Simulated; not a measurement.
# Hf10Sn6, PBE: a self-consistent calculation at fixed positions

Program: an electronic-structure code (development build), plane waves with its own PAW datasets. The cell matches entry 2310878 of the Crystallography Open Database, at 1.014 times its volume per atom.

## Input

Lengths are in Å, energies in eV and positions fractional. Keys for the starting density, mixing and convergence are left out.

```yaml
crystal:
  lattice:
    - [8.430892, 0.0, 0.0]
    - [-4.215446, 7.301367, 0.0]
    - [0.0, 0.0, 5.850683]
  atoms:
    - { symbol: Hf, position: [0.3333, 0.6667, 0.0] }
    - { symbol: Hf, position: [0.6666, 0.3333, 0.5] }
    - { symbol: Hf, position: [0.6667, 0.3333, 0.0] }
    - { symbol: Hf, position: [0.3334, 0.6667, 0.5] }
    - { symbol: Sn, position: [0.6, 0.0, 0.25] }
    - { symbol: Sn, position: [0.6, 0.6, 0.75] }
    - { symbol: Sn, position: [0.0, 0.6, 0.25] }
    - { symbol: Sn, position: [0.4, 0.0, 0.75] }
    - { symbol: Sn, position: [0.4, 0.4, 0.25] }
    - { symbol: Sn, position: [0.0, 0.4, 0.75] }
    - { symbol: Hf, position: [0.23, 0.0, 0.25] }
    - { symbol: Hf, position: [0.23, 0.23, 0.75] }
    - { symbol: Hf, position: [0.0, 0.23, 0.25] }
    - { symbol: Hf, position: [0.77, 0.0, 0.75] }
    - { symbol: Hf, position: [0.77, 0.77, 0.25] }
    - { symbol: Hf, position: [0.0, 0.77, 0.75] }
kpoints:
  mp_grid: { grid: [3, 3, 3], shift: [0.0, 0.0, 0.5] }
magnetization:
  spin_polarized: false
scf:
  occupations: { method: methfessel_paxton, width: 0.0224 }
  lower_state_search: "off"
hamiltonian:
  pseudopotentials: { kind: paw }
  xc: pbe
basis:
  ecutwfc: 420
```

## Result

- Free energy: -193364.6713 eV per cell, -12085.2920 eV per atom (its zero depends on the PAW datasets)
- Energy extrapolated to zero smearing: -193364.6708 eV per cell
- Valence electrons: 344
- k-points at the start of the run: 10
- Spin: not polarised

Electrons near each atom are the smooth valence density's integral over a sphere (radii in Å: Hf 1.40, Sn 1.40). The spheres may overlap, only waves up to 11 Å⁻¹ are summed, and the values aren't ionic charges.

| Atom | Electrons |
|---|---|
| Hf 1 | 24.07 |
| Hf 2 | 24.07 |
| Hf 3 | 24.07 |
| Hf 4 | 24.07 |
| Sn 5 | 12.53 |
| Sn 6 | 12.52 |
| Sn 7 | 12.52 |
| Sn 8 | 12.53 |
| Sn 9 | 12.52 |
| Sn 10 | 12.52 |
| Hf 11 | 23.79 |
| Hf 12 | 23.79 |
| Hf 13 | 23.79 |
| Hf 14 | 23.79 |
| Hf 15 | 23.79 |
| Hf 16 | 23.79 |

Long-wave Fourier components of the smooth valence density, as its integral over the cell times exp(-iG·r), in electrons:

| h k l | d, Å | Re | Im |
|---|---|---|---|
| 0 1 0 | 7.301 | -3.57 | 0.00 |
| 1 0 0 | 7.301 | -3.60 | 0.00 |
| 1 -1 0 | 7.301 | -3.60 | 0.00 |
| 1 0 1 | 4.566 | 0.02 | 0.00 |
| 1 0 -1 | 4.566 | 0.02 | 0.00 |
| 1 -1 1 | 4.566 | -0.02 | 0.00 |
| 1 -1 -1 | 4.566 | -0.02 | 0.00 |
| 1 1 0 | 4.215 | 26.4 | 0.00 |
| 1 -2 0 | 4.215 | 26.4 | 0.00 |
| 2 -1 0 | 4.215 | 26.4 | 0.00 |
| 0 2 0 | 3.651 | -44.9 | 0.00 |
| 2 0 0 | 3.651 | -44.8 | 0.00 |
| 2 -2 0 | 3.651 | -44.8 | 0.00 |
| 1 1 1 | 3.420 | -26.4 | 0.00 |

This state isn't known to be the ground state.
